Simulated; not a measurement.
# Nd2O3, a composed functional: a self-consistent calculation at fixed positions

Program: an electronic-structure code (development build), plane waves with its own PAW datasets. The cell matches entry 1010281 of the Crystallography Open Database, at 0.978 times its volume per atom.

## Input

Lengths are in Å, energies in eV and positions fractional. Keys for the starting density, mixing and convergence are left out.

```yaml
crystal:
  lattice:
    - [3.811338, 0.0, 0.0]
    - [-1.905669, 3.300718, 0.0]
    - [0.0, 0.0, 5.965141]
  atoms:
    - { symbol: Nd, position: [0.3333, 0.6667, 0.25] }
    - { symbol: Nd, position: [0.6667, 0.3333, 0.75] }
    - { symbol: O, position: [0.25, 0.25, 0.0] }
    - { symbol: O, position: [0.75, 0.0, 0.0] }
    - { symbol: O, position: [0.0, 0.75, 0.0] }
kpoints:
  mp_grid: { grid: [5, 5, 3], shift: [0.0, 0.0, 0.5] }
magnetization:
  spin_polarized: false
scf:
  occupations: { method: fermi_dirac }
  lower_state_search: "off"
hamiltonian:
  pseudopotentials: { kind: paw }
  xc:
    exchange: { pbe: { weight: 1.0, kappa: 0.626, mu: 0.1331 } }
    correlation: lyp
basis:
  ecutwfc: 420
```

## Result

- Free energy: -16127.4195 eV per cell, -3225.4839 eV per atom (its zero depends on the PAW datasets)
- Energy extrapolated to zero smearing: -16127.0069 eV per cell
- Valence electrons: 46
- k-points at the start of the run: 24
- Spin: not polarised

Electrons near each atom are the smooth valence density's integral over a sphere (radii in Å: Nd 1.40, O 0.95). The spheres may overlap, only waves up to 11 Å⁻¹ are summed, and the values aren't ionic charges.

| Atom | Electrons |
|---|---|
| Nd 1 | 12.04 |
| Nd 2 | 12.04 |
| O 3 | 5.83 |
| O 4 | 5.83 |
| O 5 | 5.83 |

Long-wave Fourier components of the smooth valence density, as the integral over the cell of the density times exp(-iG·r), in electrons:

| h k l | d, Å | Re | Im |
|---|---|---|---|
| 0 0 1 | 5.965 | 16.7 | 0.00 |
| 1 0 0 | 3.301 | -2.82 | 0.00 |
| 0 1 0 | 3.301 | -2.82 | 0.00 |
| 1 -1 0 | 3.301 | -2.83 | 0.00 |
| 0 0 2 | 2.983 | 0.25 | 0.00 |
| 0 1 1 | 2.888 | 15.0 | 0.00 |
| 0 1 -1 | 2.888 | -6.79 | 0.00 |
| 1 0 1 | 2.888 | -6.79 | 0.00 |
| 1 0 -1 | 2.888 | 15.0 | 0.00 |
| 1 -1 1 | 2.888 | 15.0 | 0.00 |
| 1 -1 -1 | 2.888 | -6.79 | 0.00 |
| 0 1 2 | 2.213 | 7.24 | 0.00 |
| 0 1 -2 | 2.213 | 7.34 | 0.00 |
| 1 0 2 | 2.213 | 7.34 | 0.00 |

This state isn't known to be the ground state. Spin polarisation was switched off, and a magnetic state may lie much lower.
